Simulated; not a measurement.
# Se2Ce2F2, r2SCAN: a self-consistent calculation at fixed positions

Program: an electronic-structure code (development build), plane waves with its own PAW datasets. The cell is a known structure type with other elements put in, at an estimated volume. It was generated, and needn't be a real material.

## Input

Lengths are in Å, energies in eV and positions fractional. Keys for the starting density, mixing and convergence are left out.

```yaml
crystal:
  lattice:
    - [4.152646, 0.0, 0.0]
    - [0.0, 4.152646, 0.0]
    - [0.0, 0.0, 7.225332]
  atoms:
    - { symbol: Se, position: [0.25, 0.25, 0.6493] }
    - { symbol: Se, position: [0.75, 0.75, 0.3507] }
    - { symbol: Ce, position: [0.25, 0.25, 0.22921] }
    - { symbol: Ce, position: [0.75, 0.75, 0.77079] }
    - { symbol: F, position: [0.75, 0.25, 0.0] }
    - { symbol: F, position: [0.25, 0.75, 0.0] }
kpoints:
  mp_grid: { grid: [4, 4, 3], shift: [0.0, 0.0, 0.5] }
magnetization:
  spin_polarized: false
scf:
  occupations: { method: gaussian, width: 0.0628 }
  lower_state_search: standard
hamiltonian:
  pseudopotentials: { kind: paw }
  xc: r2scan
basis:
  ecutwfc: 500
```

## Result

- Free energy: -25767.3961 eV per cell, -4294.5660 eV per atom (its zero depends on the PAW datasets)
- Energy extrapolated to zero smearing: -25767.3709 eV per cell
- Valence electrons: 70
- k-points at the start of the run: 26 (the crystal's symmetry wasn't imposed)
- Spin: not polarised

Electrons near each atom are the smooth valence density's integral over a sphere (radii in Å: Se 1.40, Ce 1.40, F 0.96). The spheres may overlap, only waves up to 11 Å⁻¹ are summed, and the values aren't ionic charges.

| Atom | Electrons |
|---|---|
| Se 1 | 15.16 |
| Se 2 | 15.16 |
| Ce 3 | 9.18 |
| Ce 4 | 9.18 |
| F 5 | 6.72 |
| F 6 | 6.72 |

Long-wave Fourier components of the smooth valence density, as its integral over the cell times exp(-iG·r), in electrons:

| h k l | d, Å | Re | Im |
|---|---|---|---|
| 0 0 1 | 7.225 | -1.67 | 0.00 |
| 0 0 2 | 3.613 | -6.95 | 0.00 |
| 0 1 1 | 3.600 | 8.01 | -0.01 |
| 0 1 -1 | 3.600 | -8.01 | -0.01 |
| 1 0 1 | 3.600 | 8.01 | 0.01 |
| 1 0 -1 | 3.600 | -8.01 | 0.01 |
| 1 1 0 | 2.936 | -19.5 | 0.00 |
| 1 -1 0 | 2.936 | 19.5 | 0.00 |
| 0 1 2 | 2.726 | -21.4 | 0.01 |
| 0 1 -2 | 2.726 | 21.4 | 0.01 |
| 1 0 2 | 2.726 | -21.4 | -0.01 |
| 1 0 -2 | 2.726 | 21.4 | -0.01 |
| 1 1 1 | 2.720 | 21.5 | 0.00 |
| 1 1 -1 | 2.720 | 21.5 | 0.00 |

This state isn't known to be the ground state.
